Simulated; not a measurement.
# Li4S8Ga4, r2SCAN: a self-consistent calculation at fixed positions

Program: an electronic-structure code (development build), plane waves with its own PAW datasets. The cell is a known structure type with other elements put in, at an estimated volume. It was generated, and needn't be a real material.

## Input

Lengths are in Å, energies in eV and positions fractional. Keys for the starting density, mixing and convergence are left out.

```yaml
crystal:
  lattice:
    - [6.494072, 0.0, 0.0]
    - [0.0, 7.829577, 0.0]
    - [0.0, 0.0, 6.211763]
  atoms:
    - { symbol: Li, position: [0.41, 0.878, 0.118] }
    - { symbol: Li, position: [0.59, 0.122, 0.618] }
    - { symbol: Li, position: [0.09, 0.378, 0.618] }
    - { symbol: Li, position: [0.91, 0.622, 0.118] }
    - { symbol: S, position: [0.9064, 0.6348, 0.5064] }
    - { symbol: S, position: [0.0936, 0.3652, 0.0064] }
    - { symbol: S, position: [0.5936, 0.1348, 0.0064] }
    - { symbol: S, position: [0.4064, 0.8652, 0.5064] }
    - { symbol: S, position: [0.0661, 0.8814, 0.9907] }
    - { symbol: S, position: [0.9339, 0.1186, 0.4907] }
    - { symbol: S, position: [0.4339, 0.3814, 0.4907] }
    - { symbol: S, position: [0.5661, 0.6186, 0.9907] }
    - { symbol: Ga, position: [0.073, 0.8741, 0.6229] }
    - { symbol: Ga, position: [0.927, 0.1259, 0.1229] }
    - { symbol: Ga, position: [0.427, 0.3741, 0.1229] }
    - { symbol: Ga, position: [0.573, 0.6259, 0.6229] }
kpoints:
  mp_grid: { grid: [3, 3, 3], shift: [0.0, 0.0, 0.5] }
magnetization:
  spin_polarized: false
scf:
  occupations: { method: fermi_dirac }
  lower_state_search: "off"
hamiltonian:
  pseudopotentials: { kind: paw }
  xc: r2scan
basis:
  ecutwfc: 500
```

## Result

- Free energy: -23247.2140 eV per cell, -1452.9509 eV per atom (its zero depends on the PAW datasets)
- Energy extrapolated to zero smearing: -23247.2140 eV per cell
- Valence electrons: 112
- k-points at the start of the run: 8
- Spin: not polarised

Electrons near each atom are the smooth valence density's integral over a sphere (radii in Å: Li 1.40, S 1.32, Ga 1.40). The spheres may overlap, only waves up to 11 Å⁻¹ are summed, and the values aren't ionic charges.

| Atom | Electrons |
|---|---|
| Li 1 | 2.94 |
| Li 2 | 2.94 |
| Li 3 | 2.94 |
| Li 4 | 2.94 |
| S 5 | 5.45 |
| S 6 | 5.45 |
| S 7 | 5.45 |
| S 8 | 5.45 |
| S 9 | 5.46 |
| S 10 | 5.46 |
| S 11 | 5.46 |
| S 12 | 5.46 |
| Ga 13 | 12.34 |
| Ga 14 | 12.34 |
| Ga 15 | 12.34 |
| Ga 16 | 12.34 |

Long-wave Fourier components of the smooth valence density, as its integral over the cell times exp(-iG·r), in electrons:

| h k l | d, Å | Re | Im |
|---|---|---|---|
| 1 1 0 | 4.998 | 24.2 | 0.00 |
| 1 -1 0 | 4.998 | 24.2 | 0.00 |
| 0 1 1 | 4.866 | -18.5 | -18.7 |
| 0 1 -1 | 4.866 | 18.5 | -18.7 |
| 0 2 0 | 3.915 | -0.80 | 0.00 |
| 1 1 1 | 3.894 | 7.14 | 7.62 |
| 1 1 -1 | 3.894 | -7.14 | 7.62 |
| 1 -1 1 | 3.894 | 7.14 | 7.62 |
| 1 -1 -1 | 3.894 | -7.14 | 7.62 |
| 1 2 0 | 3.353 | 33.2 | 0.00 |
| 1 -2 0 | 3.353 | -33.2 | 0.00 |
| 2 0 0 | 3.247 | 38.9 | 0.00 |
| 0 0 2 | 3.106 | 24.2 | -43.8 |
| 2 1 0 | 2.999 | 13.3 | 0.00 |

This state isn't known to be the ground state.
